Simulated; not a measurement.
# Fe2As2O8, r2SCAN: a self-consistent calculation at fixed positions

Program: an electronic-structure code (development build), plane waves with its own PAW datasets. The cell is a known structure type with other elements put in, at an estimated volume. It was generated, and needn't be a real material.

## Input

Lengths are in Å, energies in eV and positions fractional. Keys for the starting density, mixing and convergence are left out.

```yaml
crystal:
  lattice:
    - [-3.281267, 3.281267, 2.940344]
    - [3.281267, -3.281267, 2.940344]
    - [3.281267, 3.281267, -2.940344]
  atoms:
    - { symbol: Fe, position: [0.875, 0.125, 0.75] }
    - { symbol: Fe, position: [0.125, 0.875, 0.25] }
    - { symbol: As, position: [0.625, 0.375, 0.25] }
    - { symbol: As, position: [0.375, 0.625, 0.75] }
    - { symbol: O, position: [0.6322, 0.1989, 0.4333] }
    - { symbol: O, position: [0.1989, 0.2656, 0.5667] }
    - { symbol: O, position: [0.2656, 0.1989, 0.0667] }
    - { symbol: O, position: [0.1989, 0.6322, 0.9333] }
    - { symbol: O, position: [0.3678, 0.8011, 0.5667] }
    - { symbol: O, position: [0.8011, 0.3678, 0.0667] }
    - { symbol: O, position: [0.7344, 0.8011, 0.9333] }
    - { symbol: O, position: [0.8011, 0.7344, 0.4333] }
kpoints:
  mp_grid: { grid: [4, 4, 4], shift: [0.5, 0.5, 0.5] }
magnetization:
  spin_polarized: false
scf:
  occupations: { method: gaussian, width: 0.1305 }
  lower_state_search: "off"
hamiltonian:
  pseudopotentials: { kind: paw }
  xc: r2scan
basis:
  ecutwfc: 500
```

## Result

- Free energy: -23235.6651 eV per cell, -1936.3054 eV per atom (its zero depends on the PAW datasets)
- Energy extrapolated to zero smearing: -23235.6320 eV per cell
- Valence electrons: 110
- k-points at the start of the run: 11
- Spin: not polarised

Electrons near each atom are the smooth valence density's integral over a sphere (radii in Å: Fe 1.40, As 1.40, O 0.95). The spheres may overlap, only waves up to 11 Å⁻¹ are summed, and the values aren't ionic charges.

| Atom | Electrons |
|---|---|
| Fe 1 | 15.27 |
| Fe 2 | 15.27 |
| As 3 | 18.54 |
| As 4 | 18.54 |
| O 5 | 5.91 |
| O 6 | 5.91 |
| O 7 | 5.91 |
| O 8 | 5.91 |
| O 9 | 5.91 |
| O 10 | 5.91 |
| O 11 | 5.91 |
| O 12 | 5.91 |

Long-wave Fourier components of the smooth valence density, as its integral over the cell times exp(-iG·r), in electrons:

| h k l | d, Å | Re | Im |
|---|---|---|---|
| 0 1 -1 | 4.380 | -0.49 | 0.00 |
| 0 1 0 | 4.380 | 0.49 | 0.00 |
| 1 0 0 | 4.380 | 0.49 | 0.00 |
| 1 0 -1 | 4.380 | 0.49 | 0.00 |
| 1 -1 1 | 3.281 | -50.1 | 0.00 |
| 1 -1 -1 | 3.281 | 50.1 | 0.00 |
| 1 0 1 | 2.626 | 7.81 | 0.00 |
| 1 -2 1 | 2.626 | 7.81 | 0.00 |
| 0 1 1 | 2.626 | -7.81 | 0.00 |
| 0 1 -2 | 2.626 | 7.81 | 0.00 |
| 1 0 -2 | 2.626 | 7.81 | 0.00 |
| 1 -2 0 | 2.626 | 7.81 | 0.00 |
| 2 -1 0 | 2.626 | 7.81 | 0.00 |
| 2 -1 -1 | 2.626 | -7.81 | 0.00 |

This state isn't known to be the ground state.
